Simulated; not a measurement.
# Li8F7O, PBE: a self-consistent calculation at fixed positions

Program: an electronic-structure code (development build), plane waves with its own PAW datasets. The cell is a crystal's, with a point defect. It was generated, and needn't be a real material.

## Input

Lengths are in Å, energies in eV and positions fractional. Keys for the starting density, mixing and convergence are left out.

```yaml
crystal:
  lattice:
    - [0.0, 4.07322316, 4.07322316]
    - [4.07322316, 0.0, 4.07322316]
    - [4.07322316, 4.07322316, 0.0]
  atoms:
    - { symbol: Li, position: [0.0, 0.0, 0.0] }
    - { symbol: Li, position: [0.995594389, 0.995594389, 0.504405611] }
    - { symbol: Li, position: [0.995594389, 0.504405611, 0.995594389] }
    - { symbol: Li, position: [0.995594389, 0.504405611, 0.504405611] }
    - { symbol: Li, position: [0.504405611, 0.995594389, 0.995594389] }
    - { symbol: Li, position: [0.504405611, 0.995594389, 0.504405611] }
    - { symbol: Li, position: [0.504405611, 0.504405611, 0.995594389] }
    - { symbol: Li, position: [0.5, 0.5, 0.5] }
    - { symbol: F, position: [0.25, 0.25, 0.25] }
    - { symbol: F, position: [0.25, 0.25, 0.75] }
    - { symbol: F, position: [0.25, 0.75, 0.25] }
    - { symbol: F, position: [0.25, 0.75, 0.75] }
    - { symbol: F, position: [0.75, 0.25, 0.25] }
    - { symbol: F, position: [0.75, 0.25, 0.75] }
    - { symbol: F, position: [0.75, 0.75, 0.25] }
    - { symbol: O, position: [0.75, 0.75, 0.75], spin: 1.0 }
kpoints:
  mp_grid: { grid: [4, 4, 4], shift: [0.0, 0.0, 0.0] }
magnetization:
  spin_polarized: true
scf:
  occupations: { method: gaussian, width: 0.0447 }
hamiltonian:
  pseudopotentials: { kind: paw }
  xc: pbe
basis:
  ecutwfc: 420
```

## Result

- Free energy: -7884.2079 eV per cell, -492.7630 eV per atom (its zero depends on the PAW datasets)
- Energy extrapolated to zero smearing: -7884.2076 eV per cell
- Valence electrons: 79
- k-points at the start of the run: 36 (the crystal's symmetry wasn't imposed)
- Spin: collinear
- Total spin moment of the cell: about 1.0 μB

Electrons near each atom are the smooth valence density's integral over a sphere (radii in Å: Li 1.40, F 0.96, O 0.95). The spheres may overlap, only waves up to 11 Å⁻¹ are summed, and the values aren't ionic charges. The spin moments are the program's own, from other spheres that don't overlap.

| Atom | Electrons | Spin moment, μB |
|---|---|---|
| Li 1 | 3.46 | 0.00 |
| Li 2 | 3.53 | 0.00 |
| Li 3 | 3.53 | 0.00 |
| Li 4 | 3.46 | 0.01 |
| Li 5 | 3.46 | 0.01 |
| Li 6 | 3.53 | 0.00 |
| Li 7 | 3.53 | 0.00 |
| Li 8 | 3.46 | 0.00 |
| F 9 | 6.74 | 0.00 |
| F 10 | 6.74 | 0.03 |
| F 11 | 6.74 | 0.03 |
| F 12 | 6.75 | 0.00 |
| F 13 | 6.75 | 0.00 |
| F 14 | 6.74 | 0.03 |
| F 15 | 6.74 | 0.03 |
| O 16 | 5.49 | 0.73 |

Long-wave Fourier components of the smooth valence density, as its integral over the cell times exp(-iG·r), in electrons:

| h k l | d, Å | Re | Im |
|---|---|---|---|
| 0 0 1 | 4.703 | 0.00 | -0.68 |
| 0 1 0 | 4.703 | 0.00 | -0.68 |
| 1 0 0 | 4.703 | 0.00 | -0.68 |
| 1 1 1 | 4.703 | 0.00 | 0.68 |
| 0 1 1 | 4.073 | 0.88 | 0.00 |
| 1 0 1 | 4.073 | 1.10 | 0.00 |
| 1 1 0 | 4.073 | 1.10 | 0.00 |
| 0 1 -1 | 2.880 | -1.13 | 0.00 |
| 1 0 -1 | 2.880 | -1.02 | 0.00 |
| 1 1 2 | 2.880 | -1.02 | 0.00 |
| 1 2 1 | 2.880 | -1.02 | 0.00 |
| 1 -1 0 | 2.880 | -1.02 | 0.00 |
| 2 1 1 | 2.880 | -1.13 | 0.00 |
| 0 1 2 | 2.456 | 0.00 | 1.00 |

This state isn't known to be the ground state.
